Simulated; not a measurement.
# N7CeMn4, PBE: a self-consistent calculation at fixed positions

Program: an electronic-structure code (development build), plane waves with its own PAW datasets. The system is an isolated atom, molecule or cluster in a periodic box.

## Input

Lengths are in Å, energies in eV and positions fractional. Keys for the starting density, mixing and convergence are left out.

```yaml
crystal:
  lattice:
    - [12.258012, 0.0, 0.0]
    - [0.0, 12.258012, 0.0]
    - [0.0, 0.0, 12.258012]
  atoms:
    - { symbol: "N", position: [0.353948854, 0.365845007, 0.483383638] }
    - { symbol: "N", position: [0.646051146, 0.365845007, 0.483383638] }
    - { symbol: "N", position: [0.353948854, 0.634154993, 0.483383638] }
    - { symbol: Ce, position: [0.5, 0.5, 0.5], spin: 1 }
    - { symbol: Mn, position: [0.353948854, 0.365845007, 0.642364949], spin: 4.5 }
    - { symbol: "N", position: [0.5, 0.365845007, 0.642364949] }
    - { symbol: "N", position: [0.5, 0.5, 0.316055324] }
    - { symbol: "N", position: [0.646051146, 0.634154993, 0.483383638] }
    - { symbol: Mn, position: [0.646051146, 0.365845007, 0.642364949], spin: 4.5 }
    - { symbol: Mn, position: [0.353948854, 0.634154993, 0.642364949], spin: 4.5 }
    - { symbol: "N", position: [0.5, 0.634154993, 0.642364949] }
    - { symbol: Mn, position: [0.646051146, 0.634154993, 0.642364949], spin: 4.5 }
kpoints:
  mp_grid: { grid: [1, 1, 1], shift: [0.0, 0.0, 0.0] }
magnetization:
  spin_polarized: true
scf:
  occupations: { method: fermi_dirac }
hamiltonian:
  pseudopotentials: { kind: paw }
  xc: pbe
total_charge: 1
basis:
  ecutwfc: 420
```

## Result

- Free energy: -24834.6017 eV per cell, -2069.5501 eV per atom (its zero depends on the PAW datasets)
- Energy extrapolated to zero smearing: -24834.4429 eV per cell
- Valence electrons: 106
- k-points at the start of the run: 1
- Spin: collinear
- Total spin moment of the cell: about 6.4 μB

Electrons near each atom are the smooth valence density's integral over a sphere (radii in Å: N 1.02, Ce 1.40, Mn 1.40). The spheres may overlap, only waves up to 11 Å⁻¹ are summed, and the values aren't ionic charges. The spin moments are the program's own, from other spheres that don't overlap.

| Atom | Electrons | Spin moment, μB |
|---|---|---|
| N 1 | 4.41 | -0.85 |
| N 2 | 4.41 | -0.85 |
| N 3 | 4.41 | -0.85 |
| Ce 4 | 9.58 | 0.01 |
| Mn 5 | 14.58 | 2.63 |
| N 6 | 4.90 | -0.22 |
| N 7 | 4.22 | -1.89 |
| N 8 | 4.41 | -0.85 |
| Mn 9 | 14.58 | 2.63 |
| Mn 10 | 14.58 | 2.63 |
| N 11 | 4.90 | -0.22 |
| Mn 12 | 14.58 | 2.63 |

Long-wave Fourier components of the smooth valence density, as its integral over the cell times exp(-iG·r), in electrons:

| h k l | d, Å | Re | Im |
|---|---|---|---|
| 0 0 1 | 12.258 | -75.0 | 45.5 |
| 0 1 0 | 12.258 | -73.9 | 0.00 |
| 1 0 0 | 12.258 | -73.0 | 0.00 |
| 0 1 1 | 8.668 | 52.5 | -28.3 |
| 0 1 -1 | 8.668 | 52.5 | 28.3 |
| 1 0 1 | 8.668 | 51.4 | -28.6 |
| 1 0 -1 | 8.668 | 51.4 | 28.6 |
| 1 1 0 | 8.668 | 52.1 | 0.00 |
| 1 -1 0 | 8.668 | 52.1 | 0.00 |
| 1 1 1 | 7.077 | -37.0 | 17.3 |
| 1 1 -1 | 7.077 | -37.0 | -17.3 |
| 1 -1 1 | 7.077 | -37.0 | 17.3 |
| 1 -1 -1 | 7.077 | -37.0 | -17.3 |
| 0 0 2 | 6.129 | 11.2 | -53.9 |

A later search on this cell and these settings reached a state 15 meV per atom lower, so the state above isn't the ground state.
